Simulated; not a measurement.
# V2P2, a composed functional: a self-consistent calculation at fixed positions

Program: an electronic-structure code (development build), plane waves with its own PAW datasets. The cell matches entry 1539250 of the Crystallography Open Database, at 1.035 times its volume per atom.

## Input

Lengths are in Å, energies in eV and positions fractional. Keys for the starting density, mixing and convergence are left out.

```yaml
crystal:
  lattice:
    - [1.608419, 2.785863, 0.0]
    - [-1.608419, 2.785863, 0.0]
    - [0.0, 0.0, 6.292055]
  atoms:
    - { symbol: V, position: [0.0, 0.0, 0.0] }
    - { symbol: V, position: [0.0, 0.0, 0.5] }
    - { symbol: P, position: [0.3333, 0.3334, 0.25] }
    - { symbol: P, position: [0.6666, 0.6667, 0.75] }
kpoints:
  mp_grid: { grid: [6, 6, 3], shift: [0.0, 0.0, 0.0] }
magnetization:
  spin_polarized: false
scf:
  occupations: { method: gaussian, width: 0.0104 }
  lower_state_search: "off"
hamiltonian:
  pseudopotentials: { kind: paw }
  xc: { exchange: { rpw86: 0.51, b88: 0.49 }, correlation: lda }
basis:
  ecutwfc: 420
```

## Result

- Free energy: -7462.0873 eV per cell, -1865.5218 eV per atom (its zero depends on the PAW datasets)
- Energy extrapolated to zero smearing: -7462.0865 eV per cell
- Valence electrons: 36
- k-points at the start of the run: 26
- Spin: not polarised

Electrons near each atom are the smooth valence density's integral over a sphere (radii in Å: V 1.40, P 1.39). The spheres may overlap, only waves up to 11 Å⁻¹ are summed, and the values aren't ionic charges.

| Atom | Electrons |
|---|---|
| V 1 | 12.48 |
| V 2 | 12.48 |
| P 3 | 4.97 |
| P 4 | 4.97 |

Long-wave Fourier components of the smooth valence density, as its integral over the cell times exp(-iG·r), in electrons:

| h k l | d, Å | Re | Im |
|---|---|---|---|
| 0 0 2 | 3.146 | 13.3 | 0.00 |
| 0 1 0 | 2.786 | 14.3 | 0.00 |
| 1 0 0 | 2.786 | 14.3 | 0.00 |
| 1 1 0 | 2.786 | 14.3 | 0.00 |
| 0 1 1 | 2.547 | -2.09 | 0.00 |
| 0 1 -1 | 2.547 | 2.09 | 0.00 |
| 1 0 1 | 2.547 | -2.09 | 0.00 |
| 1 0 -1 | 2.547 | 2.09 | 0.00 |
| 1 1 1 | 2.547 | 2.09 | 0.00 |
| 1 1 -1 | 2.547 | -2.09 | 0.00 |
| 0 1 2 | 2.086 | 12.4 | 0.00 |
| 0 1 -2 | 2.086 | 12.4 | 0.00 |
| 1 0 2 | 2.086 | 12.4 | 0.00 |
| 1 0 -2 | 2.086 | 12.4 | 0.00 |

This state isn't known to be the ground state.
